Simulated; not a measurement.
# Mo8F6K2, PBEsol: a self-consistent calculation at fixed positions

Program: an electronic-structure code (development build), plane waves with its own PAW datasets. The cell is a known structure type with other elements put in, at an estimated volume. It was generated, and needn't be a real material.

## Input

Lengths are in Å, energies in eV and positions fractional. Keys for the starting density, mixing and convergence are left out.

```yaml
crystal:
  lattice:
    - [3.72835815, 0.0, 9.01752846]
    - [0.0, 3.72835815, 0.0]
    - [3.72835815, 0.0, -9.01752846]
  atoms:
    - { symbol: Mo, position: [0.08073, 0.5, 0.91927], spin: -2.0 }
    - { symbol: Mo, position: [0.58073, 0.5, 0.41927], spin: -2.0 }
    - { symbol: Mo, position: [0.33073, 0.0, 0.16927], spin: 2.0 }
    - { symbol: Mo, position: [0.83073, 0.0, 0.66927], spin: 2.0 }
    - { symbol: Mo, position: [0.41927, 0.5, 0.58073], spin: 2.0 }
    - { symbol: Mo, position: [0.91927, 0.5, 0.08073], spin: -2.0 }
    - { symbol: Mo, position: [0.16927, 0.0, 0.33073], spin: -2.0 }
    - { symbol: Mo, position: [0.66927, 0.0, 0.83073], spin: 2.0 }
    - { symbol: F, position: [0.25, 0.5, 0.25], spin: 0.0 }
    - { symbol: F, position: [0.75, 0.5, 0.75], spin: 0.0 }
    - { symbol: F, position: [0.150545, 0.0, 0.849455], spin: 0.0 }
    - { symbol: F, position: [0.650545, 0.0, 0.349455], spin: 0.0 }
    - { symbol: F, position: [0.349455, 0.0, 0.650545], spin: 0.0 }
    - { symbol: F, position: [0.849455, 0.0, 0.150545], spin: 0.0 }
    - { symbol: K, position: [0.0, 0.5, 0.5], spin: 0.0 }
    - { symbol: K, position: [0.5, 0.5, 0.0], spin: 0.0 }
kpoints:
  mp_grid: { grid: [3, 5, 3], shift: [0.0, 0.5, 0.0] }
magnetization:
  spin_polarized: true
scf:
  occupations: { method: fermi_dirac, width: 0.013 }
hamiltonian:
  pseudopotentials: { kind: paw }
  xc: pbesol
basis:
  ecutwfc: 420
```

## Result

- Free energy: -46993.0311 eV per cell, -2937.0644 eV per atom (its zero depends on the PAW datasets)
- Energy extrapolated to zero smearing: -46993.0263 eV per cell
- Valence electrons: 172
- k-points at the start of the run: 15
- Spin: collinear
- Total spin moment of the cell: about 1.3 μB

Electrons near each atom are the smooth valence density's integral over a sphere (radii in Å: Mo 1.40, F 0.96, K 1.40). The spheres may overlap, only waves up to 11 Å⁻¹ are summed, and the values aren't ionic charges. The spin moments are the program's own, from other spheres that don't overlap.

| Atom | Electrons | Spin moment, μB |
|---|---|---|
| Mo 1 | 12.80 | -0.08 |
| Mo 2 | 12.80 | -0.08 |
| Mo 3 | 12.80 | 0.27 |
| Mo 4 | 12.80 | 0.27 |
| Mo 5 | 12.80 | -0.07 |
| Mo 6 | 12.80 | -0.07 |
| Mo 7 | 12.80 | 0.27 |
| Mo 8 | 12.80 | 0.27 |
| F 9 | 6.74 | 0.03 |
| F 10 | 6.74 | 0.03 |
| F 11 | 6.72 | 0.01 |
| F 12 | 6.72 | 0.01 |
| F 13 | 6.72 | 0.01 |
| F 14 | 6.72 | 0.01 |
| K 15 | 7.87 | 0.00 |
| K 16 | 7.87 | 0.00 |

Long-wave Fourier components of the smooth valence density, as its integral over the cell times exp(-iG·r), in electrons:

| h k l | d, Å | Re | Im |
|---|---|---|---|
| 1 0 -1 | 9.018 | 43.6 | 0.00 |
| 2 0 -2 | 4.509 | -31.5 | 0.00 |
| 0 1 0 | 3.728 | -0.20 | 0.00 |
| 1 0 1 | 3.728 | -0.20 | 0.00 |
| 0 0 2 | 3.446 | -7.12 | 0.00 |
| 1 1 -1 | 3.446 | -7.11 | 0.00 |
| 1 -1 -1 | 3.446 | -7.11 | 0.00 |
| 2 0 0 | 3.446 | -7.12 | 0.00 |
| 3 0 -3 | 3.006 | -43.1 | 0.00 |
| 1 0 -3 | 2.873 | -36.1 | 0.00 |
| 2 1 -2 | 2.873 | -36.1 | 0.00 |
| 2 -1 -2 | 2.873 | -36.1 | 0.00 |
| 3 0 -1 | 2.873 | -36.1 | 0.00 |
| 1 1 1 | 2.636 | -14.2 | 0.00 |

This state isn't known to be the ground state.
